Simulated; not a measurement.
# F6MgPd, r2SCAN with spin-orbit coupling: a self-consistent calculation at fixed positions

Program: an electronic-structure code (development build), plane waves with its own PAW datasets. The cell is strained, with displaced atoms. It was generated, and needn't be a real material.

## Input

Lengths are in Å, energies in eV and positions fractional. Keys for the starting density, mixing and convergence are left out.

```yaml
crystal:
  lattice:
    - [2.488984, 4.182067, -0.098293]
    - [-2.414908, 4.139299, -0.017954]
    - [-0.097179, -2.834345, 4.363341]
  atoms:
    - { symbol: F, position: [0.246342, 0.615205, 0.773932] }
    - { symbol: F, position: [0.905437, 0.241734, 0.77519] }
    - { symbol: F, position: [0.617686, 0.91466, 0.772736] }
    - { symbol: F, position: [0.762684, 0.377727, 0.239022] }
    - { symbol: F, position: [0.085182, 0.749178, 0.206748] }
    - { symbol: F, position: [0.374235, 0.097573, 0.240366] }
    - { symbol: Mg, position: [0.49835, 0.497821, 0.505212] }
    - { symbol: Pd, position: [0.017322, 0.992143, 0.016807], spin: 1, spin_axis: [-0.01867, -0.54465, 0.83846] }
kpoints:
  mp_grid: { grid: [5, 5, 4], shift: [0.0, 0.5, 0.0] }
magnetization:
  noncollinear: true
  spin_orbit: true
scf:
  occupations: { method: fermi_dirac, width: 0.0471 }
hamiltonian:
  pseudopotentials: { kind: paw_fr }
  xc: r2scan
basis:
  ecutwfc: 500
```

## Result

- Free energy: -13762.5994 eV per cell, -1720.3249 eV per atom (its zero depends on the PAW datasets)
- Energy extrapolated to zero smearing: -13762.5994 eV per cell
- Valence electrons: 70
- k-points at the start of the run: 100
- Spin: spinor wavefunctions, with every site's spin moment under 0.01 μB

Electrons near each atom are the smooth valence density's integral over a sphere (radii in Å: F 0.96, Mg 1.40, Pd 1.40). The spheres may overlap, only waves up to 11 Å⁻¹ are summed, and the values aren't ionic charges.

| Atom | Electrons |
|---|---|
| F 1 | 6.79 |
| F 2 | 6.82 |
| F 3 | 6.82 |
| F 4 | 6.78 |
| F 5 | 6.94 |
| F 6 | 6.92 |
| Mg 7 | 9.68 |
| Pd 8 | 19.74 |

Long-wave Fourier components of the smooth valence density, as the integral over the cell of the density times exp(-iG·r), in electrons:

| h k l | d, Å | Re | Im |
|---|---|---|---|
| 0 0 1 | 4.322 | 11.2 | -1.08 |
| 0 1 0 | 4.005 | 7.17 | -0.07 |
| 1 1 -1 | 3.992 | 8.38 | 0.54 |
| 1 0 0 | 3.992 | 7.66 | -1.42 |
| 1 0 -1 | 3.628 | 24.2 | 0.38 |
| 0 1 -1 | 3.498 | 22.6 | 3.04 |
| 1 1 0 | 3.458 | 22.2 | -0.10 |
| 1 1 -2 | 2.591 | 13.3 | 2.94 |
| 0 1 1 | 2.582 | 14.2 | 0.64 |
| 1 0 1 | 2.527 | 14.9 | -3.08 |
| 1 -1 0 | 2.451 | 1.79 | -1.31 |
| 2 1 -1 | 2.431 | 1.84 | -0.63 |
| 1 2 -1 | 2.396 | 1.98 | 1.04 |
| 1 0 -2 | 2.257 | 2.67 | 1.53 |

This state isn't known to be the ground state.
